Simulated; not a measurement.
# FeF6Rb2Na, a composed functional: a self-consistent calculation at fixed positions

Program: an electronic-structure code (development build), plane waves with its own PAW datasets. The cell is a slab in vacuum. It was generated, and needn't be a real material.

## Input

Lengths are in Å, energies in eV and positions fractional. Keys for the starting density, mixing and convergence are left out.

```yaml
crystal:
  lattice:
    - [5.935923, 0.0, 0.0]
    - [0.110339, 6.000317, 0.0]
    - [0.0, 0.0, 19.33440638]
  atoms:
    - { symbol: Fe, position: [0.602586, 0.36741, 0.55284417] }
    - { symbol: F, position: [0.851116, 0.600826, 0.55403278] }
    - { symbol: F, position: [0.360024, 0.606744, 0.54455153] }
    - { symbol: F, position: [0.405905, 0.108903, 0.54991199] }
    - { symbol: F, position: [0.829055, 0.154672, 0.55550608] }
    - { symbol: F, position: [0.121772, 0.878777, 0.43963077] }
    - { symbol: F, position: [0.589992, 0.355, 0.44817627] }
    - { symbol: Rb, position: [0.133341, 0.365241, 0.45043517] }
    - { symbol: Rb, position: [0.596992, 0.865928, 0.4443726] }
    - { symbol: Na, position: [0.108023, 0.833521, 0.56036923] }
kpoints:
  mp_grid: { grid: [3, 3, 1], shift: [0.5, 0.5, 0.0] }
magnetization:
  spin_polarized: false
scf:
  occupations: { method: fermi_dirac, width: 0.144 }
  lower_state_search: "off"
hamiltonian:
  pseudopotentials: { kind: paw }
  xc: { exchange: pbe, correlation: pbe }
efield:
  axis: 3
  dipole_correction: true
  amplitude: 0.093
basis:
  ecutwfc: 420
```

## Result

- Free energy: -17357.2069 eV per cell, -1735.7207 eV per atom (its zero depends on the PAW datasets)
- Energy extrapolated to zero smearing: -17356.9512 eV per cell
- Valence electrons: 85
- k-points at the start of the run: 5
- Spin: not polarised

Electrons near each atom are the smooth valence density's integral over a sphere (radii in Å: Fe 1.40, F 0.96, Rb 1.40, Na 1.40). The spheres may overlap, only waves up to 11 Å⁻¹ are summed, and the values aren't ionic charges.

| Atom | Electrons |
|---|---|
| Fe 1 | 15.76 |
| F 2 | 6.66 |
| F 3 | 6.68 |
| F 4 | 6.65 |
| F 5 | 6.67 |
| F 6 | 6.65 |
| F 7 | 6.63 |
| Rb 8 | 7.47 |
| Rb 9 | 7.46 |
| Na 10 | 8.50 |

Long-wave Fourier components of the smooth valence density, as its integral over the cell times exp(-iG·r), in electrons:

| h k l | d, Å | Re | Im |
|---|---|---|---|
| 0 0 1 | 19.334 | -79.5 | 6.72 |
| 0 0 2 | 9.667 | 63.9 | -12.8 |
| 0 0 3 | 6.445 | -41.5 | 17.5 |
| 0 1 0 | 6.000 | -6.31 | -5.72 |
| 1 0 0 | 5.935 | -9.48 | 3.48 |
| 0 1 1 | 5.731 | 8.01 | 2.90 |
| 0 1 -1 | 5.731 | 4.40 | 8.24 |
| 1 0 1 | 5.674 | 6.18 | -4.59 |
| 1 0 -1 | 5.674 | 12.1 | -1.87 |
| 0 1 2 | 5.098 | -9.08 | -0.21 |
| 0 1 -2 | 5.098 | -2.61 | -9.99 |
| 1 0 2 | 5.058 | -2.80 | 5.17 |
| 1 0 -2 | 5.058 | -13.6 | -0.09 |
| 0 0 4 | 4.834 | 16.3 | -20.3 |

This state isn't known to be the ground state.
